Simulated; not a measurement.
# Cl2Am2O2, a composed functional: a self-consistent calculation at fixed positions

Program: an electronic-structure code (development build), plane waves with its own PAW datasets. The cell is a known structure type with other elements put in, at an estimated volume. It was generated, and needn't be a real material.

## Input

Lengths are in Å, energies in eV and positions fractional. Keys for the starting density, mixing and convergence are left out.

```yaml
crystal:
  lattice:
    - [3.689887, 0.0, 0.0]
    - [0.0, 3.689887, 0.0]
    - [0.0, 0.0, 8.467144]
  atoms:
    - { symbol: Cl, position: [0.25, 0.25, 0.649] }
    - { symbol: Cl, position: [0.75, 0.75, 0.351] }
    - { symbol: Am, position: [0.25, 0.25, 0.206] }
    - { symbol: Am, position: [0.75, 0.75, 0.794] }
    - { symbol: O, position: [0.75, 0.25, 0.0] }
    - { symbol: O, position: [0.25, 0.75, 0.0] }
kpoints:
  mp_grid: { grid: [5, 5, 2], shift: [0.5, 0.5, 0.5] }
magnetization:
  spin_polarized: false
scf:
  occupations: { method: methfessel_paxton, width: 0.1372 }
  lower_state_search: "off"
hamiltonian:
  pseudopotentials: { kind: paw }
  xc: { exchange: rpbe, correlation: lyp }
basis:
  ecutwfc: 420
```

## Result

- Free energy: -34538.0034 eV per cell, -5756.3339 eV per atom (its zero depends on the PAW datasets)
- Energy extrapolated to zero smearing: -34538.0051 eV per cell
- Valence electrons: 60
- k-points at the start of the run: 6
- Spin: not polarised

Electrons near each atom are the smooth valence density's integral over a sphere (radii in Å: Cl 1.28, Am 1.40, O 0.95). The spheres may overlap, only waves up to 11 Å⁻¹ are summed, and the values aren't ionic charges.

| Atom | Electrons |
|---|---|
| Cl 1 | 6.31 |
| Cl 2 | 6.31 |
| Am 3 | 14.27 |
| Am 4 | 14.27 |
| O 5 | 5.55 |
| O 6 | 5.55 |

Long-wave Fourier components of the smooth valence density, as the integral over the cell of the density times exp(-iG·r), in electrons:

| h k l | d, Å | Re | Im |
|---|---|---|---|
| 0 0 1 | 8.467 | 12.5 | 0.00 |
| 0 0 2 | 4.234 | -12.1 | 0.00 |
| 0 1 1 | 3.383 | -12.1 | 0.00 |
| 0 1 -1 | 3.383 | 12.1 | 0.00 |
| 1 0 1 | 3.383 | -12.1 | 0.00 |
| 1 0 -1 | 3.383 | 12.1 | 0.00 |
| 0 0 3 | 2.822 | 3.03 | 0.00 |
| 0 1 2 | 2.782 | -14.2 | 0.00 |
| 0 1 -2 | 2.782 | 14.2 | 0.00 |
| 1 0 2 | 2.782 | -14.2 | 0.00 |
| 1 0 -2 | 2.782 | 14.2 | 0.00 |
| 1 1 0 | 2.609 | -12.0 | 0.00 |
| 1 -1 0 | 2.609 | 12.0 | 0.00 |
| 1 1 1 | 2.493 | 7.12 | 0.00 |

A later search on this cell and these settings reached a state 3.6 meV per atom lower, so the state above isn't the ground state.
